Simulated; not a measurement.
# NaGe2As2, PBE: a self-consistent calculation at fixed positions

Program: an electronic-structure code (development build), plane waves with its own PAW datasets. The cell is a known structure type with other elements put in, then strained and with its atoms displaced. It was generated, and needn't be a real material.

## Input

Lengths are in Å, energies in eV and positions fractional. Keys for the starting density, mixing and convergence are left out.

```yaml
crystal:
  lattice:
    - [3.850248, 0.026463, -0.016804]
    - [-1.902207, 3.3298, -0.019634]
    - [-1.95605, 1.026814, 8.838549]
  atoms:
    - { symbol: Na, position: [0.035722, 0.054827, 0.977384] }
    - { symbol: Ge, position: [0.195577, 0.786979, 0.642754] }
    - { symbol: Ge, position: [0.780904, 0.200173, 0.371108] }
    - { symbol: As, position: [0.414356, 0.569896, 0.221846] }
    - { symbol: As, position: [0.584875, 0.427539, 0.776037] }
kpoints:
  mp_grid: { grid: [5, 5, 2], shift: [0.0, 0.5, 0.5] }
magnetization:
  spin_polarized: false
scf:
  occupations: { method: cold, width: 0.0162 }
  lower_state_search: "off"
hamiltonian:
  pseudopotentials: { kind: paw }
  xc: pbe
basis:
  ecutwfc: 420
```

## Result

- Free energy: -19789.2653 eV per cell, -3957.8531 eV per atom (its zero depends on the PAW datasets)
- Energy extrapolated to zero smearing: -19789.2653 eV per cell
- Valence electrons: 67
- k-points at the start of the run: 25
- Spin: not polarised

Electrons near each atom are the smooth valence density's integral over a sphere (radii in Å: Na 1.40, Ge 1.40, As 1.40). The spheres may overlap, only waves up to 11 Å⁻¹ are summed, and the values aren't ionic charges.

| Atom | Electrons |
|---|---|
| Na 1 | 8.35 |
| Ge 2 | 12.82 |
| Ge 3 | 12.74 |
| As 4 | 14.04 |
| As 5 | 14.17 |

Long-wave Fourier components of the smooth valence density, as its integral over the cell times exp(-iG·r), in electrons:

| h k l | d, Å | Re | Im |
|---|---|---|---|
| 0 0 1 | 8.838 | -4.15 | 1.98 |
| 0 0 2 | 4.419 | -18.9 | 2.10 |
| 0 1 0 | 3.323 | -7.41 | -2.29 |
| 1 0 0 | 3.323 | -6.38 | -1.19 |
| 1 -1 -1 | 3.291 | -5.11 | 0.30 |
| 1 0 -1 | 3.266 | -4.08 | -4.59 |
| 0 1 1 | 3.228 | -5.66 | -1.28 |
| 1 -1 0 | 3.218 | 1.30 | 0.15 |
| 0 1 -1 | 3.005 | 4.70 | -2.25 |
| 1 0 1 | 2.975 | 4.14 | -0.35 |
| 1 -1 -2 | 2.965 | 2.40 | 0.65 |
| 0 0 3 | 2.946 | 12.0 | 0.49 |
| 1 0 -2 | 2.856 | 41.8 | -0.61 |
| 1 -1 1 | 2.813 | 41.5 | 1.51 |

This state isn't known to be the ground state.
